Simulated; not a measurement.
# Mn2Ge2Nd2, PBE: a self-consistent calculation at fixed positions

Program: an electronic-structure code (development build), plane waves with its own PAW datasets. The cell is a known structure type with other elements put in, at an estimated volume. It was generated, and needn't be a real material.

## Input

Lengths are in Å, energies in eV and positions fractional. Keys for the starting density, mixing and convergence are left out.

```yaml
crystal:
  lattice:
    - [4.04654179, 0.0, 0.0]
    - [0.0, 4.04654179, 0.0]
    - [0.0, 0.0, 7.71501121]
  atoms:
    - { symbol: Mn, position: [0.75, 0.25, 0.0], spin: 4.5 }
    - { symbol: Mn, position: [0.25, 0.75, 0.0], spin: 4.5 }
    - { symbol: Ge, position: [0.25, 0.25, 0.225] }
    - { symbol: Ge, position: [0.75, 0.75, 0.775] }
    - { symbol: Nd, position: [0.25, 0.25, 0.652], spin: 3.0 }
    - { symbol: Nd, position: [0.75, 0.75, 0.348], spin: 3.0 }
kpoints:
  mp_grid: { grid: [5, 5, 3], shift: [0.5, 0.5, 0.5] }
magnetization:
  spin_polarized: true
scf:
  occupations: { method: fermi_dirac }
hamiltonian:
  pseudopotentials: { kind: paw }
  xc: pbe
basis:
  ecutwfc: 420
```

## Result

- Free energy: -31052.3229 eV per cell, -5175.3872 eV per atom (its zero depends on the PAW datasets)
- Energy extrapolated to zero smearing: -31052.1786 eV per cell
- Valence electrons: 86
- k-points at the start of the run: 38 (the crystal's symmetry wasn't imposed)
- Spin: collinear
- Total spin moment of the cell: about 7.7 μB

Electrons near each atom are the smooth valence density's integral over a sphere (radii in Å: Mn 1.40, Ge 1.40, Nd 1.40). The spheres may overlap, only waves up to 11 Å⁻¹ are summed, and the values aren't ionic charges. The spin moments are the program's own, from other spheres that don't overlap.

| Atom | Electrons | Spin moment, μB |
|---|---|---|
| Mn 1 | 14.22 | -3.37 |
| Mn 2 | 14.21 | 3.38 |
| Ge 3 | 13.11 | -0.03 |
| Ge 4 | 13.11 | -0.03 |
| Nd 5 | 11.61 | 3.39 |
| Nd 6 | 11.61 | 3.39 |

Long-wave Fourier components of the smooth valence density, as its integral over the cell times exp(-iG·r), in electrons:

| h k l | d, Å | Re | Im |
|---|---|---|---|
| 0 0 1 | 7.715 | 18.1 | 0.00 |
| 0 0 2 | 3.857 | -3.19 | 0.00 |
| 0 1 1 | 3.583 | -8.03 | -0.02 |
| 0 1 -1 | 3.583 | 8.03 | -0.02 |
| 1 0 1 | 3.583 | -8.03 | 0.02 |
| 1 0 -1 | 3.583 | 8.03 | 0.02 |
| 1 1 0 | 2.861 | -11.1 | 0.00 |
| 1 -1 0 | 2.861 | 11.1 | 0.00 |
| 0 1 2 | 2.792 | -17.0 | 0.01 |
| 0 1 -2 | 2.792 | 17.0 | 0.01 |
| 1 0 2 | 2.792 | -17.0 | -0.01 |
| 1 0 -2 | 2.792 | 17.0 | -0.01 |
| 1 1 1 | 2.683 | 22.9 | 0.00 |
| 1 1 -1 | 2.683 | 22.9 | 0.00 |

This state isn't known to be the ground state. An open f shell has many self-consistent states, and a run often ends in a higher one.
